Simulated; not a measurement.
# Ir2Cl6, PBE: a self-consistent calculation at fixed positions

Program: an electronic-structure code (development build), plane waves with its own PAW datasets. The cell is a known structure type with other elements put in, at an estimated volume. It was generated, and needn't be a real material.

## Input

Lengths are in Å, energies in eV and positions fractional. Keys for the starting density, mixing and convergence are left out.

```yaml
crystal:
  lattice:
    - [6.284152, 0.0, 0.0]
    - [-3.142076, 5.442239, 0.0]
    - [0.0, 0.0, 5.677088]
  atoms:
    - { symbol: Ir, position: [0.0, 0.0, 0.0] }
    - { symbol: Ir, position: [0.0, 0.0, 0.5] }
    - { symbol: Cl, position: [0.3115, 0.3115, 0.25] }
    - { symbol: Cl, position: [0.0, 0.3115, 0.75] }
    - { symbol: Cl, position: [0.6885, 0.0, 0.25] }
    - { symbol: Cl, position: [0.6885, 0.6885, 0.75] }
    - { symbol: Cl, position: [0.0, 0.6885, 0.25] }
    - { symbol: Cl, position: [0.3115, 0.0, 0.75] }
kpoints:
  mp_grid: { grid: [4, 4, 3], shift: [0.0, 0.0, 0.0] }
magnetization:
  spin_polarized: false
scf:
  occupations: { method: fermi_dirac }
  lower_state_search: "off"
hamiltonian:
  pseudopotentials: { kind: paw }
  xc: pbe
basis:
  ecutwfc: 420
```

## Result

- Free energy: -30350.3870 eV per cell, -3793.7984 eV per atom (its zero depends on the PAW datasets)
- Energy extrapolated to zero smearing: -30350.3220 eV per cell
- Valence electrons: 76
- k-points at the start of the run: 8
- Spin: not polarised

Electrons near each atom are the smooth valence density's integral over a sphere (radii in Å: Ir 1.40, Cl 1.28). The spheres may overlap, only waves up to 11 Å⁻¹ are summed, and the values aren't ionic charges.

| Atom | Electrons |
|---|---|
| Ir 1 | 15.96 |
| Ir 2 | 15.96 |
| Cl 3 | 6.22 |
| Cl 4 | 6.22 |
| Cl 5 | 6.22 |
| Cl 6 | 6.22 |
| Cl 7 | 6.22 |
| Cl 8 | 6.22 |

Long-wave Fourier components of the smooth valence density, as its integral over the cell times exp(-iG·r), in electrons:

| h k l | d, Å | Re | Im |
|---|---|---|---|
| 0 1 0 | 5.442 | 31.0 | 0.00 |
| 1 0 0 | 5.442 | 31.0 | 0.00 |
| 1 -1 0 | 5.442 | 31.0 | 0.00 |
| 1 1 0 | 3.142 | 9.91 | 0.00 |
| 1 -2 0 | 3.142 | 9.91 | 0.00 |
| 2 -1 0 | 3.142 | 9.91 | 0.00 |
| 0 0 2 | 2.838 | -0.57 | 0.00 |
| 1 1 1 | 2.749 | 15.3 | 0.00 |
| 1 1 -1 | 2.749 | -15.3 | 0.00 |
| 1 -2 1 | 2.749 | 15.3 | 0.00 |
| 1 -2 -1 | 2.749 | -15.3 | 0.00 |
| 2 -1 1 | 2.749 | -15.3 | 0.00 |
| 2 -1 -1 | 2.749 | 15.3 | 0.00 |
| 0 2 0 | 2.721 | 14.9 | 0.00 |

This state isn't known to be the ground state.
